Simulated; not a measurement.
# PtNa, PBEsol: a self-consistent calculation at fixed positions

Program: an electronic-structure code (development build), plane waves with its own PAW datasets. The system is an isolated atom, molecule or cluster in a periodic box.

## Input

Lengths are in Å, energies in eV and positions fractional. Keys for the starting density, mixing and convergence are left out.

```yaml
crystal:
  lattice:
    - [12.406779, 0.0, 0.0]
    - [0.0, 12.406779, 0.0]
    - [0.0, 0.0, 12.406779]
  atoms:
    - { symbol: Pt, position: [0.5, 0.5, 0.383637805], spin: 1.0 }
    - { symbol: Na, position: [0.5, 0.5, 0.616362195], spin: 0.0 }
kpoints:
  mp_grid: { grid: [1, 1, 1], shift: [0.0, 0.0, 0.0] }
magnetization:
  spin_polarized: true
scf:
  occupations: { method: gaussian, width: 0.0706 }
hamiltonian:
  pseudopotentials: { kind: paw }
  xc: pbesol
basis:
  ecutwfc: 420
```

## Result

- Free energy: -13854.6532 eV per cell, -6927.3266 eV per atom (its zero depends on the PAW datasets)
- Energy extrapolated to zero smearing: -13854.6357 eV per cell
- Valence electrons: 27
- k-points at the start of the run: 1
- Spin: collinear
- Total spin moment of the cell: about 1.0 μB

Electrons near each atom are the smooth valence density's integral over a sphere (radii in Å: Pt 1.40, Na 1.40). The spheres may overlap, only waves up to 11 Å⁻¹ are summed, and the values aren't ionic charges. The spin moments are the program's own, from other spheres that don't overlap.

| Atom | Electrons | Spin moment, μB |
|---|---|---|
| Pt 1 | 16.58 | 0.87 |
| Na 2 | 8.14 | -0.01 |

Long-wave Fourier components of the smooth valence density, as its integral over the cell times exp(-iG·r), in electrons:

| h k l | d, Å | Re | Im |
|---|---|---|---|
| 0 0 1 | 12.407 | -19.6 | -6.43 |
| 0 1 0 | 12.407 | -26.2 | 0.00 |
| 1 0 0 | 12.407 | -26.2 | 0.00 |
| 0 1 1 | 8.773 | 19.0 | 6.09 |
| 0 1 -1 | 8.773 | 19.0 | -6.09 |
| 1 0 1 | 8.773 | 19.0 | 6.09 |
| 1 0 -1 | 8.773 | 19.0 | -6.09 |
| 1 1 0 | 8.773 | 25.4 | 0.00 |
| 1 -1 0 | 8.773 | 25.4 | 0.00 |
| 1 1 1 | 7.163 | -18.5 | -5.77 |
| 1 1 -1 | 7.163 | -18.5 | 5.77 |
| 1 -1 1 | 7.163 | -18.5 | -5.77 |
| 1 -1 -1 | 7.163 | -18.5 | 5.77 |
| 0 0 2 | 6.203 | 3.00 | 8.16 |

This state isn't known to be the ground state.
